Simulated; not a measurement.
# Ba3ReNb2O9, PBEsol: a self-consistent calculation at fixed positions

Program: an electronic-structure code (development build), plane waves with its own PAW datasets. The cell is a slab in vacuum. It was generated, and needn't be a real material.

## Input

Lengths are in Å, energies in eV and positions fractional. Keys for the starting density, mixing and convergence are left out.

```yaml
crystal:
  lattice:
    - [5.93269, 0.0, 0.0]
    - [-0.002, 7.284826, 0.0]
    - [0.0, 0.0, 22.00540857]
  atoms:
    - { symbol: Ba, position: [0.043012, 0.340461, 0.51542483] }
    - { symbol: Ba, position: [0.537435, 0.661542, 0.4408085] }
    - { symbol: Ba, position: [0.530132, 0.994218, 0.59693788] }
    - { symbol: Re, position: [0.534458, 0.486479, 0.5896995] }
    - { symbol: Nb, position: [0.037052, 0.824751, 0.51682922] }
    - { symbol: Nb, position: [0.539769, 0.186017, 0.44548626] }
    - { symbol: O, position: [0.053715, 0.989639, 0.59760537] }
    - { symbol: O, position: [0.788419, 0.998959, 0.48157784] }
    - { symbol: O, position: [0.30344, 0.994809, 0.48348379] }
    - { symbol: O, position: [0.035979, 0.67447, 0.44523661] }
    - { symbol: O, position: [0.290544, 0.684462, 0.55871105] }
    - { symbol: O, position: [0.805031, 0.68049, 0.55592492] }
    - { symbol: O, position: [0.303097, 0.342493, 0.40239463] }
    - { symbol: O, position: [0.529998, 0.317723, 0.51169364] }
    - { symbol: O, position: [0.785145, 0.327636, 0.40265861] }
kpoints:
  mp_grid: { grid: [3, 3, 1], shift: [0.5, 0.5, 0.0] }
magnetization:
  spin_polarized: false
scf:
  occupations: { method: fermi_dirac }
hamiltonian:
  pseudopotentials: { kind: paw }
  xc: pbesol
basis:
  ecutwfc: 420
```

## Result

- Free energy: -42366.4654 eV per cell, -2824.4310 eV per atom (its zero depends on the PAW datasets)
- Energy extrapolated to zero smearing: -42366.2685 eV per cell
- Valence electrons: 125
- k-points at the start of the run: 5
- Spin: not polarised

Electrons near each atom are the smooth valence density's integral over a sphere (radii in Å: Ba 1.40, Re 1.40, Nb 1.40, O 0.95). The spheres may overlap, only waves up to 11 Å⁻¹ are summed, and the values aren't ionic charges.

| Atom | Electrons |
|---|---|
| Ba 1 | 7.34 |
| Ba 2 | 7.33 |
| Ba 3 | 7.33 |
| Re 4 | 13.29 |
| Nb 5 | 11.83 |
| Nb 6 | 12.04 |
| O 7 | 5.50 |
| O 8 | 5.63 |
| O 9 | 5.63 |
| O 10 | 5.60 |
| O 11 | 5.60 |
| O 12 | 5.62 |
| O 13 | 5.48 |
| O 14 | 5.81 |
| O 15 | 5.49 |

Long-wave Fourier components of the smooth valence density, as its integral over the cell times exp(-iG·r), in electrons:

| h k l | d, Å | Re | Im |
|---|---|---|---|
| 0 0 1 | 22.005 | -113 | 5.68 |
| 0 0 2 | 11.003 | 83.0 | -8.43 |
| 0 0 3 | 7.335 | -44.6 | 7.08 |
| 0 1 0 | 7.285 | -2.68 | -0.29 |
| 0 1 1 | 6.916 | -7.16 | 1.43 |
| 0 1 -1 | 6.916 | 10.2 | -3.17 |
| 0 1 2 | 6.074 | 16.4 | 1.03 |
| 0 1 -2 | 6.074 | -12.9 | 6.22 |
| 1 0 0 | 5.933 | -13.9 | 1.84 |
| 1 0 1 | 5.728 | 11.6 | -2.92 |
| 1 0 -1 | 5.728 | 10.4 | 0.12 |
| 0 0 4 | 5.501 | 10.3 | -2.69 |
| 1 0 2 | 5.222 | -4.79 | 1.65 |
| 1 0 -2 | 5.222 | -2.21 | -1.14 |

This state isn't known to be the ground state.
